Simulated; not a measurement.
# NaCrS2, r2SCAN0: a self-consistent calculation at fixed positions

Program: an electronic-structure code (development build), plane waves with its own PAW datasets. The cell is strained, with displaced atoms. It was generated, and needn't be a real material.

## Input

Lengths are in Å, energies in eV and positions fractional. Keys for the starting density, mixing and convergence are left out.

```yaml
crystal:
  lattice:
    - [1.905466, 3.136755, -0.006204]
    - [-1.773943, 3.06082, -0.002208]
    - [-0.051147, -2.074733, 6.58117]
  atoms:
    - { symbol: Na, position: [0.501488, 0.501441, 0.482621] }
    - { symbol: Cr, position: [0.035252, 0.055906, 0.037064], spin: 3.0 }
    - { symbol: S, position: [0.187705, 0.316575, 0.780525] }
    - { symbol: S, position: [0.691507, 0.742989, 0.202668] }
kpoints:
  mp_grid: { grid: [2, 2, 1], shift: [0, 0, 0] }
magnetization:
  spin_polarized: true
scf:
  occupations: { method: cold, width: 0.0864 }
hamiltonian:
  pseudopotentials: { kind: paw }
  xc: r2scan0
basis:
  ecutwfc: 500
```

## Result

The hybrid ran on the mesh above. Its free energy and density were then corrected to a 6×6×3 mesh, by adding the change that an r2SCAN run showed between the two meshes.

- Free energy: -6684.9089 eV per cell, -1671.2272 eV per atom (its zero depends on the PAW datasets)
- Valence electrons: 35
- k-points at the start of the run: 4
- Spin: collinear
- Total spin moment of the cell: about 3.0 μB

Electrons near each atom are the smooth valence density's integral over a sphere (radii in Å: Na 1.40, Cr 1.40, S 1.32). The spheres may overlap, only waves up to 11 Å⁻¹ are summed, and the values aren't ionic charges. The spin moments are the program's own, from other spheres that don't overlap.

| Atom | Electrons | Spin moment, μB |
|---|---|---|
| Na 1 | 8.33 | 0.00 |
| Cr 2 | 13.18 | 2.86 |
| S 3 | 5.30 | -0.20 |
| S 4 | 5.59 | -0.06 |

Long-wave Fourier components of the smooth valence density, as the integral over the cell of the density times exp(-iG·r), in electrons:

| h k l | d, Å | Re | Im |
|---|---|---|---|
| 0 0 1 | 6.578 | 6.56 | -3.57 |
| 0 0 2 | 3.289 | 10.0 | -3.48 |
| 1 0 0 | 3.178 | 2.60 | -1.95 |
| 0 1 0 | 3.068 | 0.86 | -2.90 |
| 1 0 -1 | 3.065 | 11.0 | -2.47 |
| 1 1 -1 | 3.061 | 2.04 | -2.32 |
| 0 1 -1 | 2.962 | 10.6 | -0.62 |
| 1 1 0 | 2.952 | 9.33 | -6.14 |
| 1 0 1 | 2.693 | 17.9 | -1.47 |
| 0 1 1 | 2.629 | 16.9 | -4.52 |
| 1 1 -2 | 2.626 | 18.4 | -2.05 |
| 1 0 -2 | 2.500 | 0.30 | 2.81 |
| 0 1 -2 | 2.440 | 1.22 | 2.51 |
| 1 1 1 | 2.433 | -2.02 | -6.70 |

This state isn't known to be the ground state. The atoms' spin moments are those before the correction to the finer mesh. A hybrid can settle in a wrong state on a partly filled d or f shell, so these values are doubtful.
